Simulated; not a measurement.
# Ni2Hf4, r2SCAN +U: a self-consistent calculation at fixed positions

Program: an electronic-structure code (development build), plane waves with its own PAW datasets. The cell is strained, with displaced atoms. It was generated, and needn't be a real material.

## Input

Lengths are in Å, energies in eV and positions fractional. Keys for the starting density, mixing and convergence are left out.

```yaml
crystal:
  lattice:
    - [-3.326384, 3.133397, 2.616686]
    - [3.318268, -3.236088, 2.732024]
    - [3.292531, 3.202235, -2.74192]
  atoms:
    - { symbol: Ni, position: [0.288253, 0.266536, 0.014219] }
    - { symbol: Ni, position: [0.749442, 0.718304, 0.990599] }
    - { symbol: Hf, position: [0.684404, 0.150553, 0.808355] }
    - { symbol: Hf, position: [0.143339, 0.345065, 0.471696] }
    - { symbol: Hf, position: [0.315883, 0.80025, 0.13171] }
    - { symbol: Hf, position: [0.82183, 0.68135, 0.499724] }
kpoints:
  mp_grid: { grid: [5, 4, 4], shift: [0.0, 0.0, 0.0] }
magnetization:
  spin_polarized: false
scf:
  occupations: { method: fermi_dirac, width: 0.1152 }
  lower_state_search: "off"
hamiltonian:
  pseudopotentials: { kind: paw }
  xc: r2scan
  hubbard:
    projectors: all-electron-ortho-atomic
    sites: [{ species: Hf, l: d, u_eff: 3.35 }]
basis:
  ecutwfc: 500
```

## Result

- Free energy: -74610.2054 eV per cell, -12435.0342 eV per atom (its zero depends on the PAW datasets)
- Energy extrapolated to zero smearing: -74610.0834 eV per cell
- Valence electrons: 140
- k-points at the start of the run: 42
- Spin: not polarised

Electrons near each atom are the smooth valence density's integral over a sphere (radii in Å: Ni 1.38, Hf 1.40). The spheres may overlap, only waves up to 11 Å⁻¹ are summed, and the values aren't ionic charges.

| Atom | Electrons |
|---|---|
| Ni 1 | 17.96 |
| Ni 2 | 17.93 |
| Hf 3 | 23.89 |
| Hf 4 | 23.85 |
| Hf 5 | 23.95 |
| Hf 6 | 23.96 |

Eigenvalues of the Hubbard occupation matrices (for one spin):

- Hf 3 5d: 0.22 0.25 0.32 0.35 0.37
- Hf 4 5d: 0.22 0.29 0.30 0.33 0.37
- Hf 5 5d: 0.24 0.25 0.29 0.37 0.39
- Hf 6 5d: 0.22 0.27 0.30 0.36 0.39

Long-wave Fourier components of the smooth valence density, as its integral over the cell times exp(-iG·r), in electrons:

| h k l | d, Å | Re | Im |
|---|---|---|---|
| 1 -1 0 | 4.597 | 8.98 | 5.33 |
| 0 0 1 | 4.549 | 11.3 | -0.07 |
| 0 1 -1 | 4.165 | -0.75 | -3.48 |
| 1 0 -1 | 4.163 | 2.74 | -4.68 |
| 0 1 0 | 4.150 | -6.46 | 4.40 |
| 1 0 0 | 4.008 | 1.48 | 2.85 |
| 1 -1 -1 | 3.305 | -8.67 | -0.44 |
| 1 -1 1 | 3.166 | -6.73 | -9.78 |
| 1 1 -1 | 2.673 | 38.1 | -1.69 |
| 1 -2 0 | 2.595 | -49.4 | -2.64 |
| 1 0 -2 | 2.584 | 41.1 | -12.2 |
| 1 -2 1 | 2.563 | 40.4 | 9.74 |
| 2 -1 -1 | 2.562 | -48.3 | 0.10 |
| 0 1 -2 | 2.549 | -48.9 | 11.8 |

This state isn't known to be the ground state.
